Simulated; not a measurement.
# N2Ti2I2, a composed functional: a self-consistent calculation at fixed positions

Program: an electronic-structure code (development build), plane waves with its own PAW datasets. The cell is strained, with displaced atoms. It was generated, and needn't be a real material.

## Input

Lengths are in Å, energies in eV and positions fractional. Keys for the starting density, mixing and convergence are left out.

```yaml
crystal:
  lattice:
    - [3.766792, 0.020283, -0.04436]
    - [0.018091, 3.389108, -0.003401]
    - [-0.100798, -0.008665, 8.821597]
  atoms:
    - { symbol: "N", position: [0.005208, 0.986504, 0.966991], spin: 0.0 }
    - { symbol: "N", position: [0.489847, 0.487803, 0.033373], spin: 0.0 }
    - { symbol: Ti, position: [0.013555, 0.494911, 0.078604], spin: 1.0 }
    - { symbol: Ti, position: [0.504354, 0.009593, 0.915058], spin: 1.0 }
    - { symbol: I, position: [0.00231, 0.008517, 0.317668], spin: 0.0 }
    - { symbol: I, position: [0.515284, 0.493553, 0.686703], spin: 0.0 }
kpoints:
  mp_grid: { grid: [3, 3, 1], shift: [0, 0, 0] }
magnetization:
  spin_polarized: true
scf:
  occupations: { method: gaussian, width: 0.0894 }
hamiltonian:
  pseudopotentials: { kind: paw }
  xc: { exchange: pbesol, correlation: pbesol, exx: { coeff: 0.148 } }
basis:
  ecutwfc: 420
```

## Result

The hybrid ran on the mesh above. Its free energy and density were then corrected to a 5×5×2 mesh, by adding the change that a PBEsol run showed between the two meshes.

- Free energy: -20617.9614 eV per cell, -3436.3269 eV per atom (its zero depends on the PAW datasets)
- Valence electrons: 68
- k-points at the start of the run: 5
- Spin: collinear, with every site's spin moment under 0.01 μB

Electrons near each atom are the smooth valence density's integral over a sphere (radii in Å: N 1.02, Ti 1.40, I 1.40). The spheres may overlap, only waves up to 11 Å⁻¹ are summed, and the values aren't ionic charges.

| Atom | Electrons |
|---|---|
| N 1 | 5.14 |
| N 2 | 5.14 |
| Ti 3 | 12.01 |
| Ti 4 | 11.93 |
| I 5 | 15.21 |
| I 6 | 15.24 |

Long-wave Fourier components of the smooth valence density, as its integral over the cell times exp(-iG·r), in electrons:

| h k l | d, Å | Re | Im |
|---|---|---|---|
| 0 0 1 | 8.820 | 16.1 | 0.53 |
| 0 0 2 | 4.410 | -0.61 | 0.87 |
| 1 0 0 | 3.766 | 0.03 | 0.10 |
| 1 0 -1 | 3.493 | 1.46 | 25.9 |
| 1 0 1 | 3.435 | -1.77 | -27.9 |
| 0 1 0 | 3.389 | -0.01 | -1.76 |
| 0 1 -1 | 3.165 | -0.29 | 10.4 |
| 0 1 1 | 3.162 | -0.54 | -10.8 |
| 0 0 3 | 2.940 | 24.7 | -0.77 |
| 1 0 -2 | 2.897 | 0.80 | -6.14 |
| 1 0 2 | 2.832 | 0.89 | 3.79 |
| 0 1 -2 | 2.689 | -0.14 | -26.9 |
| 0 1 2 | 2.685 | -0.01 | 27.4 |
| 1 1 0 | 2.533 | 10.7 | 0.41 |

This state isn't known to be the ground state.
